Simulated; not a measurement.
# F6H6Gd2, a composed functional: a self-consistent calculation at fixed positions

Program: an electronic-structure code (development build), plane waves with its own PAW datasets. The cell is a known structure type with other elements put in, at an estimated volume. It was generated, and needn't be a real material.

## Input

Lengths are in Å, energies in eV and positions fractional. Keys for the starting density, mixing and convergence are left out.

```yaml
crystal:
  lattice:
    - [3.307808, 5.729287, 0.0]
    - [-3.307808, 5.729287, 0.0]
    - [0.0, 0.0, 3.795434]
  atoms:
    - { symbol: F, position: [0.3935, 0.9172, 0.25] }
    - { symbol: F, position: [0.0828, 0.3107, 0.75] }
    - { symbol: F, position: [0.6893, 0.3935, 0.25] }
    - { symbol: F, position: [0.6065, 0.0828, 0.75] }
    - { symbol: F, position: [0.9172, 0.6893, 0.25] }
    - { symbol: F, position: [0.3107, 0.6065, 0.75] }
    - { symbol: H, position: [0.26, 0.87, 0.25] }
    - { symbol: H, position: [0.13, 0.13, 0.75] }
    - { symbol: H, position: [0.87, 0.26, 0.25] }
    - { symbol: H, position: [0.74, 0.13, 0.75] }
    - { symbol: H, position: [0.87, 0.87, 0.25] }
    - { symbol: H, position: [0.13, 0.74, 0.75] }
    - { symbol: Gd, position: [0.33333, 0.33334, 0.25] }
    - { symbol: Gd, position: [0.66666, 0.66667, 0.75] }
kpoints:
  mp_grid: { grid: [3, 3, 5], shift: [0.0, 0.0, 0.5] }
magnetization:
  spin_polarized: false
scf:
  occupations: { method: gaussian, width: 0.0229 }
  lower_state_search: "off"
hamiltonian:
  pseudopotentials: { kind: paw }
  xc: { exchange: rpbe, correlation: lyp }
basis:
  ecutwfc: 420
```

## Result

- Free energy: -23617.4853 eV per cell, -1686.9632 eV per atom (its zero depends on the PAW datasets)
- Energy extrapolated to zero smearing: -23617.4789 eV per cell
- Valence electrons: 84
- k-points at the start of the run: 9
- Spin: not polarised

Electrons near each atom are the smooth valence density's integral over a sphere (radii in Å: F 0.96, H 0.66, Gd 1.40). The spheres may overlap, only waves up to 11 Å⁻¹ are summed, and the values aren't ionic charges.

| Atom | Electrons |
|---|---|
| F 1 | 6.80 |
| F 2 | 6.80 |
| F 3 | 6.80 |
| F 4 | 6.80 |
| F 5 | 6.80 |
| F 6 | 6.80 |
| H 7 | 0.78 |
| H 8 | 0.78 |
| H 9 | 0.78 |
| H 10 | 0.78 |
| H 11 | 0.78 |
| H 12 | 0.78 |
| Gd 13 | 15.92 |
| Gd 14 | 15.92 |

Long-wave Fourier components of the smooth valence density, as its integral over the cell times exp(-iG·r), in electrons:

| h k l | d, Å | Re | Im |
|---|---|---|---|
| 1 1 0 | 5.729 | -16.4 | 0.00 |
| 0 1 0 | 5.729 | -16.4 | 0.00 |
| 1 0 0 | 5.729 | -16.4 | 0.00 |
| 1 2 0 | 3.308 | 9.73 | 0.00 |
| 1 -1 0 | 3.308 | 9.73 | 0.00 |
| 2 1 0 | 3.308 | 9.73 | 0.00 |
| 0 1 1 | 3.164 | -9.90 | 0.00 |
| 0 1 -1 | 3.164 | 9.90 | 0.00 |
| 1 0 1 | 3.164 | -9.90 | 0.00 |
| 1 0 -1 | 3.164 | 9.90 | 0.00 |
| 1 1 1 | 3.164 | 9.90 | 0.00 |
| 1 1 -1 | 3.164 | -9.90 | 0.00 |
| 2 2 0 | 2.865 | -11.1 | 0.00 |
| 0 2 0 | 2.865 | -11.1 | 0.00 |

A later search on this cell and these settings reached a state 50 meV per atom lower, so the state above isn't the ground state.
